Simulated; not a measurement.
# Mo2K2Rb4F12, a composed functional: a self-consistent calculation at fixed positions

Program: an electronic-structure code (development build), plane waves with its own PAW datasets. The cell is disordered. It was generated, and needn't be a real material.

## Input

Lengths are in Å, energies in eV and positions fractional. Keys for the starting density, mixing and convergence are left out.

```yaml
crystal:
  lattice:
    - [6.621896, 1.419588, 0.27381]
    - [0.490342, 7.708243, 0.388872]
    - [-0.521577, -0.442814, 7.472879]
  atoms:
    - { symbol: Mo, position: [0.932682, 0.025725, 0.040662] }
    - { symbol: Mo, position: [0.696001, 0.250132, 0.758887] }
    - { symbol: K, position: [0.217577, 0.42826, 0.690169] }
    - { symbol: K, position: [0.794187, 0.581323, 0.956457] }
    - { symbol: Rb, position: [0.863967, 0.322156, 0.36782] }
    - { symbol: Rb, position: [0.452635, 0.981589, 0.178033] }
    - { symbol: Rb, position: [0.178987, 0.642448, 0.265271] }
    - { symbol: Rb, position: [0.786181, 0.851866, 0.577995] }
    - { symbol: F, position: [0.419966, 0.558191, 0.932356] }
    - { symbol: F, position: [0.285792, 0.773209, 0.963281] }
    - { symbol: F, position: [0.469763, 0.150163, 0.551621] }
    - { symbol: F, position: [0.628392, 0.269557, 0.072827] }
    - { symbol: F, position: [0.487075, 0.633247, 0.674345] }
    - { symbol: F, position: [0.547147, 0.486838, 0.153168] }
    - { symbol: F, position: [0.563139, 0.024965, 0.846195] }
    - { symbol: F, position: [0.132788, 0.762484, 0.78482] }
    - { symbol: F, position: [0.403023, 0.269967, 0.971962] }
    - { symbol: F, position: [0.19742, 0.166874, 0.920034] }
    - { symbol: F, position: [0.468587, 0.818935, 0.837682] }
    - { symbol: F, position: [0.351717, 0.84976, 0.633801] }
kpoints:
  mp_grid: { grid: [3, 3, 3], shift: [0.0, 0.5, 0.0] }
magnetization:
  spin_polarized: false
scf:
  occupations: { method: cold, width: 0.0298 }
  lower_state_search: "off"
hamiltonian:
  pseudopotentials: { kind: paw }
  xc: { exchange: r2scan, correlation: pbesol }
basis:
  ecutwfc: 500
```

## Result

- Free energy: -35884.4267 eV per cell, -1794.2213 eV per atom (its zero depends on the PAW datasets)
- Energy extrapolated to zero smearing: -35884.4257 eV per cell
- Valence electrons: 166
- k-points at the start of the run: 14
- Spin: not polarised

Electrons near each atom are the smooth valence density's integral over a sphere (radii in Å: Mo 1.40, K 1.40, Rb 1.40, F 0.96). The spheres may overlap, only waves up to 11 Å⁻¹ are summed, and the values aren't ionic charges.

| Atom | Electrons |
|---|---|
| Mo 1 | 12.15 |
| Mo 2 | 12.13 |
| K 3 | 7.89 |
| K 4 | 7.88 |
| Rb 5 | 7.51 |
| Rb 6 | 7.51 |
| Rb 7 | 7.49 |
| Rb 8 | 7.50 |
| F 9 | 6.69 |
| F 10 | 6.70 |
| F 11 | 6.69 |
| F 12 | 6.72 |
| F 13 | 6.67 |
| F 14 | 6.76 |
| F 15 | 6.68 |
| F 16 | 6.70 |
| F 17 | 6.68 |
| F 18 | 6.62 |
| F 19 | 6.68 |
| F 20 | 6.62 |

Long-wave Fourier components of the smooth valence density, as its integral over the cell times exp(-iG·r), in electrons:

| h k l | d, Å | Re | Im |
|---|---|---|---|
| 0 0 1 | 7.498 | 38.5 | 34.0 |
| 0 1 0 | 7.440 | 5.65 | -1.83 |
| 1 0 0 | 6.516 | -34.4 | -4.19 |
| 1 1 0 | 5.738 | 24.6 | 6.51 |
| 0 1 -1 | 5.288 | 10.2 | -9.64 |
| 0 1 1 | 5.275 | -4.75 | 0.36 |
| 1 0 -1 | 5.013 | -14.9 | 12.7 |
| 1 0 1 | 4.829 | -0.63 | -19.1 |
| 1 1 -1 | 4.636 | 19.7 | 0.28 |
| 1 1 1 | 4.481 | 15.8 | -3.47 |
| 1 -1 0 | 4.350 | -18.5 | 0.00 |
| 1 -1 -1 | 3.802 | 18.0 | -0.88 |
| 0 0 2 | 3.749 | 3.57 | -4.14 |
| 1 -1 1 | 3.724 | 3.42 | -13.0 |

This state isn't known to be the ground state.
